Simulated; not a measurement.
# Cr2O2Br2, r2SCAN: a self-consistent calculation at fixed positions

Program: an electronic-structure code (development build), plane waves with its own PAW datasets. The cell is a slab in vacuum. It was generated, and needn't be a real material.

## Input

Lengths are in Å, energies in eV and positions fractional. Keys for the starting density, mixing and convergence are left out.

```yaml
crystal:
  lattice:
    - [8.775544, 0.0, 0.0]
    - [-0.096557, -8.549033, 0.0]
    - [0.0, 0.0, 11.537251]
  atoms:
    - { symbol: Cr, position: [0.091347, 0.124397, 0.048512] }
    - { symbol: Cr, position: [0.880282, 0.411745, 0.096788] }
    - { symbol: O, position: [0.946661, 0.625595, 0.019552] }
    - { symbol: O, position: [0.025255, 0.930217, 0.107062] }
    - { symbol: Br, position: [0.329465, 0.652036, 0.021293] }
    - { symbol: Br, position: [0.69139, 0.92158, 0.093158] }
kpoints:
  mp_grid: { grid: [2, 2, 1], shift: [0.0, 0.5, 0.0] }
magnetization:
  spin_polarized: false
scf:
  occupations: { method: fermi_dirac }
  lower_state_search: "off"
hamiltonian:
  pseudopotentials: { kind: paw }
  xc: r2scan
basis:
  ecutwfc: 500
```

## Result

- Free energy: -13470.1945 eV per cell, -2245.0324 eV per atom (its zero depends on the PAW datasets)
- Energy extrapolated to zero smearing: -13470.0022 eV per cell
- Valence electrons: 54
- k-points at the start of the run: 2
- Spin: not polarised

Electrons near each atom are the smooth valence density's integral over a sphere (radii in Å: Cr 1.40, O 0.95, Br 1.40). The spheres may overlap, only waves up to 11 Å⁻¹ are summed, and the values aren't ionic charges.

| Atom | Electrons |
|---|---|
| Cr 1 | 12.86 |
| Cr 2 | 12.57 |
| O 3 | 5.26 |
| O 4 | 5.34 |
| Br 5 | 5.84 |
| Br 6 | 5.83 |

Long-wave Fourier components of the smooth valence density, as the integral over the cell of the density times exp(-iG·r), in electrons:

| h k l | d, Å | Re | Im |
|---|---|---|---|
| 0 0 1 | 11.537 | 46.4 | -20.6 |
| 1 0 0 | 8.775 | 26.3 | 3.19 |
| 0 1 0 | 8.549 | 1.34 | -0.51 |
| 1 0 1 | 6.984 | 27.6 | -9.81 |
| 1 0 -1 | 6.984 | 18.0 | 12.3 |
| 0 1 1 | 6.869 | -1.43 | -2.36 |
| 0 1 -1 | 6.869 | 2.75 | 1.70 |
| 1 -1 0 | 6.158 | 0.27 | 3.10 |
| 1 1 0 | 6.089 | 1.16 | -14.8 |
| 0 0 2 | 5.769 | 28.3 | -31.6 |
| 1 -1 1 | 5.433 | 1.39 | 2.96 |
| 1 -1 -1 | 5.433 | 0.06 | 2.21 |
| 1 1 1 | 5.385 | -5.62 | -13.2 |
| 1 1 -1 | 5.385 | 7.67 | -12.9 |

This state isn't known to be the ground state. Spin polarisation was switched off, and a magnetic state may lie much lower.
